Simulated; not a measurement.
# Ni4Dy4Sn3Bi, a composed functional: a self-consistent calculation at fixed positions

Program: an electronic-structure code (development build), plane waves with its own PAW datasets. The cell is a crystal's, with a point defect. It was generated, and needn't be a real material.

## Input

Lengths are in Å, energies in eV and positions fractional. Keys for the starting density, mixing and convergence are left out.

```yaml
crystal:
  lattice:
    - [7.266054, 0.13773, -0.126248]
    - [0.086185, 4.538955, -0.103295]
    - [-0.135804, -0.177567, 7.931871]
  atoms:
    - { symbol: Ni, position: [0.197598, 0.258468, 0.085819] }
    - { symbol: Ni, position: [0.293781, 0.744608, 0.583869] }
    - { symbol: Ni, position: [0.696615, 0.245759, 0.409684] }
    - { symbol: Ni, position: [0.795948, 0.739879, 0.913462] }
    - { symbol: Dy, position: [0.004384, 0.252662, 0.696407] }
    - { symbol: Dy, position: [0.503712, 0.755551, 0.196202] }
    - { symbol: Dy, position: [0.507363, 0.249876, 0.802451] }
    - { symbol: Dy, position: [0.011377, 0.755167, 0.297645] }
    - { symbol: Sn, position: [0.302361, 0.233623, 0.421437] }
    - { symbol: Sn, position: [0.195116, 0.757611, 0.911091] }
    - { symbol: Sn, position: [0.798723, 0.24047, 0.088742] }
    - { symbol: Bi, position: [0.694767, 0.758131, 0.583449] }
kpoints:
  mp_grid: { grid: [3, 4, 3], shift: [0.5, 0.0, 0.0] }
magnetization:
  spin_polarized: false
scf:
  occupations: { method: fermi_dirac }
  lower_state_search: "off"
hamiltonian:
  pseudopotentials: { kind: paw }
  xc: { exchange: { b88: 0.26, slater: 0.74 }, correlation: pbesol }
basis:
  ecutwfc: 420
```

## Result

- Free energy: -94529.8942 eV per cell, -7877.4912 eV per atom (its zero depends on the PAW datasets)
- Energy extrapolated to zero smearing: -94528.2742 eV per cell
- Valence electrons: 209
- k-points at the start of the run: 19
- Spin: not polarised

Electrons near each atom are the smooth valence density's integral over a sphere (radii in Å: Ni 1.38, Dy 1.40, Sn 1.40, Bi 1.40). The spheres may overlap, only waves up to 11 Å⁻¹ are summed, and the values aren't ionic charges.

| Atom | Electrons |
|---|---|
| Ni 1 | 17.46 |
| Ni 2 | 17.52 |
| Ni 3 | 17.53 |
| Ni 4 | 17.49 |
| Dy 5 | 17.87 |
| Dy 6 | 17.88 |
| Dy 7 | 17.90 |
| Dy 8 | 17.87 |
| Sn 9 | 12.42 |
| Sn 10 | 12.39 |
| Sn 11 | 12.41 |
| Bi 12 | 13.05 |

Long-wave Fourier components of the smooth valence density, as its integral over the cell times exp(-iG·r), in electrons:

| h k l | d, Å | Re | Im |
|---|---|---|---|
| 0 0 1 | 7.923 | -0.58 | 0.01 |
| 1 0 0 | 7.259 | -0.42 | 0.05 |
| 1 0 -1 | 5.443 | 8.62 | 1.51 |
| 1 0 1 | 5.266 | 8.28 | 1.75 |
| 0 1 0 | 4.533 | 1.70 | 0.29 |
| 0 1 -1 | 4.012 | -6.47 | 2.34 |
| 0 0 2 | 3.961 | 0.08 | -0.88 |
| 1 1 0 | 3.910 | 0.07 | 0.74 |
| 0 1 1 | 3.862 | 2.79 | -1.70 |
| 1 -1 0 | 3.783 | -2.10 | -0.08 |
| 2 0 0 | 3.630 | -21.3 | -8.15 |
| 1 1 -1 | 3.587 | -18.1 | 0.53 |
| 1 0 -2 | 3.527 | 17.6 | 0.31 |
| 1 -1 1 | 3.440 | 18.4 | 1.13 |

This state isn't known to be the ground state.
